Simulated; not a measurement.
# Cl6K2Ti, a composed functional: a self-consistent calculation at fixed positions

Program: an electronic-structure code (development build), plane waves with its own PAW datasets. The cell is strained, with displaced atoms. It was generated, and needn't be a real material.

## Input

Lengths are in Å, energies in eV and positions fractional. Keys for the starting density, mixing and convergence are left out.

```yaml
crystal:
  lattice:
    - [-0.002896, 5.168574, 4.975001]
    - [4.77985, 0.084907, 4.887198]
    - [4.754657, 5.055577, 0.110101]
  atoms:
    - { symbol: Cl, position: [0.771786, 0.260582, 0.223303] }
    - { symbol: Cl, position: [0.234466, 0.745234, 0.238043] }
    - { symbol: Cl, position: [0.239885, 0.775443, 0.741383] }
    - { symbol: Cl, position: [0.782073, 0.23614, 0.749479] }
    - { symbol: Cl, position: [0.225223, 0.258921, 0.748885] }
    - { symbol: Cl, position: [0.778168, 0.748748, 0.210168] }
    - { symbol: K, position: [0.269573, 0.244274, 0.238306] }
    - { symbol: K, position: [0.725742, 0.74646, 0.765328] }
    - { symbol: Ti, position: [0.998409, 0.982591, 0.031792] }
kpoints:
  mp_grid: { grid: [2, 2, 2], shift: [0, 0, 0] }
magnetization:
  spin_polarized: false
scf:
  occupations: { method: fermi_dirac }
hamiltonian:
  pseudopotentials: { kind: paw }
  xc: { exchange: pbe, correlation: pbe, exx: { coeff: 0.056 } }
basis:
  ecutwfc: 420
```

## Result

The hybrid ran on the mesh above. Its free energy and density were then corrected to a 3×3×3 mesh, by adding the change that a PBE run showed between the two meshes.

- Free energy: -12069.6357 eV per cell, -1341.0706 eV per atom (its zero depends on the PAW datasets)
- Valence electrons: 72
- k-points at the start of the run: 8
- Spin: not polarised

Electrons near each atom are the smooth valence density's integral over a sphere (radii in Å: Cl 1.28, K 1.40, Ti 1.40). The spheres may overlap, only waves up to 11 Å⁻¹ are summed, and the values aren't ionic charges.

| Atom | Electrons |
|---|---|
| Cl 1 | 6.25 |
| Cl 2 | 6.26 |
| Cl 3 | 6.23 |
| Cl 4 | 6.22 |
| Cl 5 | 6.22 |
| Cl 6 | 6.26 |
| K 7 | 7.79 |
| K 8 | 7.79 |
| Ti 9 | 11.11 |

Long-wave Fourier components of the smooth valence density, as its integral over the cell times exp(-iG·r), in electrons:

| h k l | d, Å | Re | Im |
|---|---|---|---|
| 1 0 0 | 5.732 | 12.8 | -0.12 |
| 1 1 1 | 5.729 | 12.7 | -0.57 |
| 0 1 0 | 5.604 | 10.5 | 0.91 |
| 0 0 1 | 5.565 | 13.4 | -1.42 |
| 1 0 1 | 5.066 | 6.66 | 0.41 |
| 1 1 0 | 4.873 | 6.57 | -0.65 |
| 0 1 1 | 4.769 | 6.38 | 1.09 |
| 2 1 1 | 3.584 | 11.1 | -1.35 |
| 1 -1 0 | 3.483 | 10.7 | -0.57 |
| 1 1 2 | 3.462 | 10.4 | -1.46 |
| 0 1 -1 | 3.444 | 10.2 | 2.16 |
| 1 2 1 | 3.417 | 10.6 | 2.45 |
| 1 0 -1 | 3.400 | 10.8 | 3.49 |
| 2 0 1 | 3.064 | 9.17 | -0.95 |

This state isn't known to be the ground state.
